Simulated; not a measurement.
# Se15Cr4Nb8, a composed functional: a self-consistent calculation at fixed positions

Program: an electronic-structure code (development build), plane waves with its own PAW datasets. The cell is a crystal's, with a point defect. It was generated, and needn't be a real material.

## Input

Lengths are in Å, energies in eV and positions fractional. Keys for the starting density, mixing and convergence are left out.

```yaml
crystal:
  lattice:
    - [-2.9087, 10.124382, 5.423367]
    - [3.936187, -1.666752, 5.4586]
    - [3.031166, 3.421713, -5.444766]
  atoms:
    - { symbol: Se, position: [0.152749, 0.267547, 0.150566] }
    - { symbol: Se, position: [0.412829, 0.252451, 0.380051] }
    - { symbol: Se, position: [0.66693, 0.264232, 0.635409] }
    - { symbol: Se, position: [0.918331, 0.268288, 0.896312] }
    - { symbol: Se, position: [0.082966, 0.758499, 0.143794] }
    - { symbol: Se, position: [0.339072, 0.707894, 0.362949] }
    - { symbol: Se, position: [0.586585, 0.72369, 0.608934] }
    - { symbol: Se, position: [0.841748, 0.741081, 0.847636] }
    - { symbol: Cr, position: [0.998349, 0.007159, 0.998539] }
    - { symbol: Cr, position: [0.241641, 0.017875, 0.278806] }
    - { symbol: Cr, position: [0.50526, 0.008397, 0.503894] }
    - { symbol: Cr, position: [0.747158, 0.994851, 0.745535] }
    - { symbol: Se, position: [0.081393, 0.802562, 0.644133] }
    - { symbol: Se, position: [0.595088, 0.80288, 0.158391] }
    - { symbol: Se, position: [0.843398, 0.807922, 0.406218] }
    - { symbol: Se, position: [0.154219, 0.209487, 0.616357] }
    - { symbol: Se, position: [0.416975, 0.19514, 0.854388] }
    - { symbol: Se, position: [0.66617, 0.188821, 0.104943] }
    - { symbol: Se, position: [0.897551, 0.200552, 0.379427] }
    - { symbol: Nb, position: [0.226189, 0.519655, 0.556346] }
    - { symbol: Nb, position: [0.488325, 0.515991, 0.812955] }
    - { symbol: Nb, position: [0.727504, 0.5275, 0.065709] }
    - { symbol: Nb, position: [0.981376, 0.523548, 0.300364] }
    - { symbol: Nb, position: [0.010106, 0.479057, 0.67655] }
    - { symbol: Nb, position: [0.264929, 0.468017, 0.932319] }
    - { symbol: Nb, position: [0.514693, 0.457452, 0.195995] }
    - { symbol: Nb, position: [0.765967, 0.496009, 0.453604] }
kpoints:
  mp_grid: { grid: [2, 3, 3], shift: [0.0, 0.0, 0.5] }
magnetization:
  spin_polarized: false
scf:
  occupations: { method: fermi_dirac, width: 0.1498 }
  lower_state_search: "off"
hamiltonian:
  pseudopotentials: { kind: paw }
  xc: { exchange: r2scan, correlation: pbesol }
basis:
  ecutwfc: 500
```

## Result

- Free energy: -132387.5629 eV per cell, -4903.2431 eV per atom (its zero depends on the PAW datasets)
- Energy extrapolated to zero smearing: -132386.8422 eV per cell
- Valence electrons: 400
- k-points at the start of the run: 10
- Spin: not polarised

Electrons near each atom are the smooth valence density's integral over a sphere (radii in Å: Se 1.40, Cr 1.40, Nb 1.40). The spheres may overlap, only waves up to 11 Å⁻¹ are summed, and the values aren't ionic charges.

| Atom | Electrons |
|---|---|
| Se 1 | 15.36 |
| Se 2 | 15.30 |
| Se 3 | 15.30 |
| Se 4 | 15.30 |
| Se 5 | 15.23 |
| Se 6 | 15.25 |
| Se 7 | 15.33 |
| Se 8 | 15.38 |
| Cr 9 | 13.48 |
| Cr 10 | 13.33 |
| Cr 11 | 13.44 |
| Cr 12 | 13.49 |
| Se 13 | 15.47 |
| Se 14 | 15.47 |
| Se 15 | 15.47 |
| Se 16 | 15.55 |
| Se 17 | 15.44 |
| Se 18 | 15.39 |
| Se 19 | 15.42 |
| Nb 20 | 11.44 |
| Nb 21 | 11.31 |
| Nb 22 | 11.53 |
| Nb 23 | 11.61 |
| Nb 24 | 11.63 |
| Nb 25 | 11.36 |
| Nb 26 | 11.53 |
| Nb 27 | 11.63 |

Long-wave Fourier components of the smooth valence density, as its integral over the cell times exp(-iG·r), in electrons:

| h k l | d, Å | Re | Im |
|---|---|---|---|
| 1 0 0 | 11.836 | 11.7 | 18.2 |
| 0 0 1 | 6.244 | -21.4 | -9.24 |
| 0 1 0 | 6.095 | -14.0 | -17.4 |
| 0 1 -1 | 6.027 | -9.36 | -11.5 |
| 2 0 0 | 5.918 | 10.5 | -15.5 |
| 1 0 -1 | 5.620 | 27.5 | 3.60 |
| 1 1 -1 | 5.447 | 47.9 | 13.6 |
| 1 -1 0 | 5.432 | 18.9 | -2.56 |
| 1 0 1 | 5.431 | -6.44 | 13.5 |
| 1 1 0 | 5.405 | -10.3 | 15.5 |
| 1 -1 1 | 5.298 | 12.7 | 6.53 |
| 2 0 -1 | 4.388 | 5.13 | -13.1 |
| 2 1 -1 | 4.297 | 11.9 | -7.84 |
| 2 -1 0 | 4.259 | -6.88 | -10.5 |

This state isn't known to be the ground state.
